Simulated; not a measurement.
# Al2Ge2Ti3, PBE with spin-orbit coupling: a self-consistent calculation at fixed positions

Program: an electronic-structure code (development build), plane waves with its own PAW datasets. The cell is a known structure type with other elements put in, then strained and with its atoms displaced. It was generated, and needn't be a real material.

## Input

Lengths are in Å, energies in eV and positions fractional. Keys for the starting density, mixing and convergence are left out.

```yaml
crystal:
  lattice:
    - [0.00049, -0.003787, 4.271513]
    - [3.75465, -0.004434, 0.000431]
    - [1.867121, 8.390905, -2.143011]
  atoms:
    - { symbol: Al, position: [0.429508, 0.0626, 0.877022] }
    - { symbol: Al, position: [0.576365, 0.945174, 0.120083] }
    - { symbol: Ge, position: [0.372293, 0.669713, 0.740786] }
    - { symbol: Ge, position: [0.624227, 0.359981, 0.266724] }
    - { symbol: Ti, position: [0.990682, 0.489225, 0.007742] }
    - { symbol: Ti, position: [0.18765, 0.819231, 0.367973] }
    - { symbol: Ti, position: [0.820139, 0.198026, 0.634186] }
kpoints:
  mp_grid: { grid: [4, 5, 2], shift: [0.0, 0.0, 0.5] }
magnetization:
  noncollinear: true
  spin_orbit: true
scf:
  occupations: { method: fermi_dirac }
hamiltonian:
  pseudopotentials: { kind: paw_fr }
  xc: pbe
basis:
  ecutwfc: 420
```

## Result

- Free energy: -17161.9840 eV per cell, -2451.7120 eV per atom (its zero depends on the PAW datasets)
- Energy extrapolated to zero smearing: -17161.8986 eV per cell
- Valence electrons: 70
- k-points at the start of the run: 20
- Spin: spinor wavefunctions, with every site's spin moment under 0.01 μB

Electrons near each atom are the smooth valence density's integral over a sphere (radii in Å: Al 1.40, Ge 1.40, Ti 1.40). The spheres may overlap, only waves up to 11 Å⁻¹ are summed, and the values aren't ionic charges.

| Atom | Electrons |
|---|---|
| Al 1 | 2.99 |
| Al 2 | 2.85 |
| Ge 3 | 13.30 |
| Ge 4 | 13.24 |
| Ti 5 | 10.60 |
| Ti 6 | 10.47 |
| Ti 7 | 10.47 |

Long-wave Fourier components of the smooth valence density, as its integral over the cell times exp(-iG·r), in electrons:

| h k l | d, Å | Re | Im |
|---|---|---|---|
| 0 0 1 | 8.391 | -2.37 | -0.36 |
| 0 0 2 | 4.196 | -15.1 | 0.20 |
| 1 0 -1 | 4.141 | -1.06 | 0.41 |
| 1 0 0 | 4.138 | -2.09 | 0.22 |
| 0 1 0 | 3.666 | -12.2 | 0.17 |
| 0 1 1 | 3.662 | -15.7 | 1.31 |
| 1 0 -2 | 3.398 | 8.70 | 2.45 |
| 1 0 1 | 3.392 | 8.21 | 0.36 |
| 0 1 -1 | 3.121 | -3.52 | -1.44 |
| 0 1 2 | 3.114 | -7.61 | -0.74 |
| 1 1 0 | 2.820 | 24.3 | -3.46 |
| 1 -1 -1 | 2.820 | 24.4 | 2.60 |
| 0 0 3 | 2.797 | 21.7 | -1.55 |
| 1 1 -1 | 2.676 | -20.7 | -0.20 |

This state isn't known to be the ground state.
